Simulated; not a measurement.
# Na2As4In2K4, PBE: a self-consistent calculation at fixed positions

Program: an electronic-structure code (development build), plane waves with its own PAW datasets. The cell is strained, with displaced atoms. It was generated, and needn't be a real material.

## Input

Lengths are in Å, energies in eV and positions fractional. Keys for the starting density, mixing and convergence are left out.

```yaml
crystal:
  lattice:
    - [-0.000896, -0.043976, 6.631272]
    - [6.780399, -0.08789, -0.000895]
    - [3.291424, 7.604895, -3.365642]
  atoms:
    - { symbol: Na, position: [0.243066, 0.00472, 0.99348] }
    - { symbol: Na, position: [0.757577, 0.970121, 0.023708] }
    - { symbol: As, position: [0.609318, 0.645974, 0.194502] }
    - { symbol: As, position: [0.414327, 0.379435, 0.81038] }
    - { symbol: As, position: [0.884129, 0.797846, 0.806324] }
    - { symbol: As, position: [0.103102, 0.192055, 0.188787] }
    - { symbol: In, position: [0.753377, 0.487981, 0.005928] }
    - { symbol: In, position: [0.254459, 0.509022, 0.000602] }
    - { symbol: K, position: [0.809016, 0.422641, 0.636093] }
    - { symbol: K, position: [0.177191, 0.577662, 0.348929] }
    - { symbol: K, position: [0.657032, 0.076333, 0.347219] }
    - { symbol: K, position: [0.331078, 0.917704, 0.65984] }
kpoints:
  mp_grid: { grid: [3, 3, 3], shift: [0.5, 0.0, 0.0] }
magnetization:
  spin_polarized: false
scf:
  occupations: { method: fermi_dirac, width: 0.0588 }
  lower_state_search: "off"
hamiltonian:
  pseudopotentials: { kind: paw }
  xc: pbe
basis:
  ecutwfc: 420
```

## Result

- Free energy: -39749.6266 eV per cell, -3312.4689 eV per atom (its zero depends on the PAW datasets)
- Energy extrapolated to zero smearing: -39749.6266 eV per cell
- Valence electrons: 140
- k-points at the start of the run: 14
- Spin: not polarised

Electrons near each atom are the smooth valence density's integral over a sphere (radii in Å: Na 1.40, As 1.40, In 1.40, K 1.40). The spheres may overlap, only waves up to 11 Å⁻¹ are summed, and the values aren't ionic charges.

| Atom | Electrons |
|---|---|
| Na 1 | 8.36 |
| Na 2 | 8.42 |
| As 3 | 14.09 |
| As 4 | 14.11 |
| As 5 | 14.10 |
| As 6 | 14.10 |
| In 7 | 11.61 |
| In 8 | 11.53 |
| K 9 | 7.84 |
| K 10 | 7.85 |
| K 11 | 7.84 |
| K 12 | 7.84 |

Long-wave Fourier components of the smooth valence density, as the integral over the cell of the density times exp(-iG·r), in electrons:

| h k l | d, Å | Re | Im |
|---|---|---|---|
| 0 0 1 | 7.624 | 41.8 | -1.64 |
| 0 1 0 | 6.255 | -15.6 | 3.10 |
| 0 1 1 | 6.135 | -13.9 | -0.83 |
| 1 0 -1 | 6.110 | 0.67 | 1.47 |
| 1 0 0 | 6.052 | -2.30 | 2.47 |
| 1 -1 -1 | 4.741 | -0.24 | 0.16 |
| 1 1 0 | 4.739 | -5.08 | -1.21 |
| 0 1 -1 | 4.118 | -1.26 | 3.03 |
| 1 1 -1 | 4.075 | 20.0 | -3.24 |
| 1 0 -2 | 4.060 | -0.77 | 1.12 |
| 1 -1 0 | 4.042 | 24.3 | -0.49 |
| 0 1 2 | 4.017 | -2.69 | -4.06 |
| 1 -1 -2 | 4.011 | -25.8 | -0.14 |
| 1 0 1 | 4.009 | 1.12 | -1.96 |

This state isn't known to be the ground state.
